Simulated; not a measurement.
# TbSi6Mn6, r2SCAN: a self-consistent calculation at fixed positions

Program: an electronic-structure code (development build), plane waves with its own PAW datasets. The cell is a known structure type with other elements put in, at an estimated volume. It was generated, and needn't be a real material.

## Input

Lengths are in Å, energies in eV and positions fractional. Keys for the starting density, mixing and convergence are left out.

```yaml
crystal:
  lattice:
    - [2.533738, 4.388562, 0.0]
    - [-2.533738, 4.388562, 0.0]
    - [0.0, 0.0, 8.268324]
  atoms:
    - { symbol: Tb, position: [0.0, 0.0, 0.0] }
    - { symbol: Si, position: [0.3333, 0.3334, 0.5] }
    - { symbol: Si, position: [0.6666, 0.6667, 0.5] }
    - { symbol: Si, position: [0.3333, 0.3334, 0.0] }
    - { symbol: Si, position: [0.6666, 0.6667, 0.0] }
    - { symbol: Si, position: [0.0, 0.0, 0.6624] }
    - { symbol: Si, position: [0.0, 0.0, 0.3376] }
    - { symbol: Mn, position: [0.5, 0.5, 0.7525] }
    - { symbol: Mn, position: [0.5, 0.0, 0.7525] }
    - { symbol: Mn, position: [0.0, 0.5, 0.7525] }
    - { symbol: Mn, position: [0.0, 0.5, 0.2475] }
    - { symbol: Mn, position: [0.5, 0.0, 0.2475] }
    - { symbol: Mn, position: [0.5, 0.5, 0.2475] }
kpoints:
  mp_grid: { grid: [4, 4, 2], shift: [0.0, 0.0, 0.0] }
magnetization:
  spin_polarized: false
scf:
  occupations: { method: gaussian, width: 0.0296 }
hamiltonian:
  pseudopotentials: { kind: paw }
  xc: r2scan
basis:
  ecutwfc: 500
```

## Result

- Free energy: -37210.1426 eV per cell, -2862.3187 eV per atom (its zero depends on the PAW datasets)
- Energy extrapolated to zero smearing: -37210.1392 eV per cell
- Valence electrons: 133
- k-points at the start of the run: 20 (the crystal's symmetry wasn't imposed)
- Spin: not polarised

Electrons near each atom are the smooth valence density's integral over a sphere (radii in Å: Tb 1.40, Si 1.40, Mn 1.40). The spheres may overlap, only waves up to 11 Å⁻¹ are summed, and the values aren't ionic charges.

| Atom | Electrons |
|---|---|
| Tb 1 | 16.98 |
| Si 2 | 3.35 |
| Si 3 | 3.35 |
| Si 4 | 3.63 |
| Si 5 | 3.63 |
| Si 6 | 3.33 |
| Si 7 | 3.33 |
| Mn 8 | 14.89 |
| Mn 9 | 14.89 |
| Mn 10 | 14.89 |
| Mn 11 | 14.89 |
| Mn 12 | 14.89 |
| Mn 13 | 14.89 |

Long-wave Fourier components of the smooth valence density, as its integral over the cell times exp(-iG·r), in electrons:

| h k l | d, Å | Re | Im |
|---|---|---|---|
| 0 0 1 | 8.268 | 15.4 | 0.00 |
| 0 1 0 | 4.389 | -10.3 | 0.00 |
| 1 0 0 | 4.389 | -10.3 | 0.00 |
| 1 1 0 | 4.389 | -10.3 | 0.00 |
| 0 0 2 | 4.134 | -52.9 | 0.00 |
| 0 1 1 | 3.876 | 11.4 | 0.00 |
| 0 1 -1 | 3.876 | 11.4 | 0.00 |
| 1 0 1 | 3.876 | 11.4 | 0.00 |
| 1 0 -1 | 3.876 | 11.4 | 0.00 |
| 1 1 1 | 3.876 | 11.4 | 0.00 |
| 1 1 -1 | 3.876 | 11.4 | 0.00 |
| 0 1 2 | 3.009 | 29.4 | 0.00 |
| 0 1 -2 | 3.009 | 29.4 | 0.00 |
| 1 0 2 | 3.009 | 29.4 | 0.00 |

This state isn't known to be the ground state.
